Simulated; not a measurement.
# C2Tb, r2SCAN: a self-consistent calculation at fixed positions

Program: an electronic-structure code (development build), plane waves with its own PAW datasets. The cell matches entry 1528324 of the Crystallography Open Database, at 0.990 times its volume per atom.

## Input

Lengths are in Å, energies in eV and positions fractional. Keys for the starting density, mixing and convergence are left out.

```yaml
crystal:
  lattice:
    - [0.0, 3.665829, 0.0]
    - [3.665829, 0.0, 0.0]
    - [1.832915, 1.832915, -3.092732]
  atoms:
    - { symbol: C, position: [0.396, 0.396, 0.208] }
    - { symbol: C, position: [0.604, 0.604, 0.792] }
    - { symbol: Tb, position: [0.0, 0.0, 0.0] }
kpoints:
  mp_grid: { grid: [6, 6, 6], shift: [0.0, 0.0, 0.5] }
magnetization:
  spin_polarized: false
scf:
  occupations: { method: methfessel_paxton, width: 0.0794 }
hamiltonian:
  pseudopotentials: { kind: paw }
  xc: r2scan
basis:
  ecutwfc: 500
```

## Result

- Free energy: -10455.6258 eV per cell, -3485.2086 eV per atom (its zero depends on the PAW datasets)
- Energy extrapolated to zero smearing: -10455.6259 eV per cell
- Valence electrons: 27
- k-points at the start of the run: 108 (the crystal's symmetry wasn't imposed)
- Spin: not polarised

Electrons near each atom are the smooth valence density's integral over a sphere (radii in Å: C 1.06, Tb 1.40). The spheres may overlap, only waves up to 11 Å⁻¹ are summed, and the values aren't ionic charges.

| Atom | Electrons |
|---|---|
| C 1 | 4.28 |
| C 2 | 4.28 |
| Tb 3 | 16.84 |

Long-wave Fourier components of the smooth valence density, as its integral over the cell times exp(-iG·r), in electrons:

| h k l | d, Å | Re | Im |
|---|---|---|---|
| 0 1 1 | 3.154 | 8.07 | 0.00 |
| 1 0 1 | 3.154 | 8.07 | 0.00 |
| 0 1 0 | 3.154 | 8.07 | 0.00 |
| 1 0 0 | 3.154 | 8.07 | 0.00 |
| 0 0 1 | 3.093 | 12.9 | 0.00 |
| 1 -1 0 | 2.592 | 14.4 | 0.00 |
| 1 1 1 | 2.592 | 14.4 | 0.00 |
| 1 1 2 | 1.987 | 8.21 | 0.00 |
| 1 -1 1 | 1.987 | 8.21 | 0.00 |
| 1 -1 -1 | 1.987 | 8.21 | 0.00 |
| 1 1 0 | 1.987 | 8.21 | 0.00 |
| 0 2 1 | 1.833 | 8.75 | 0.00 |
| 2 0 1 | 1.833 | 8.75 | 0.00 |
| 0 1 2 | 1.797 | 7.12 | 0.00 |

This state isn't known to be the ground state.
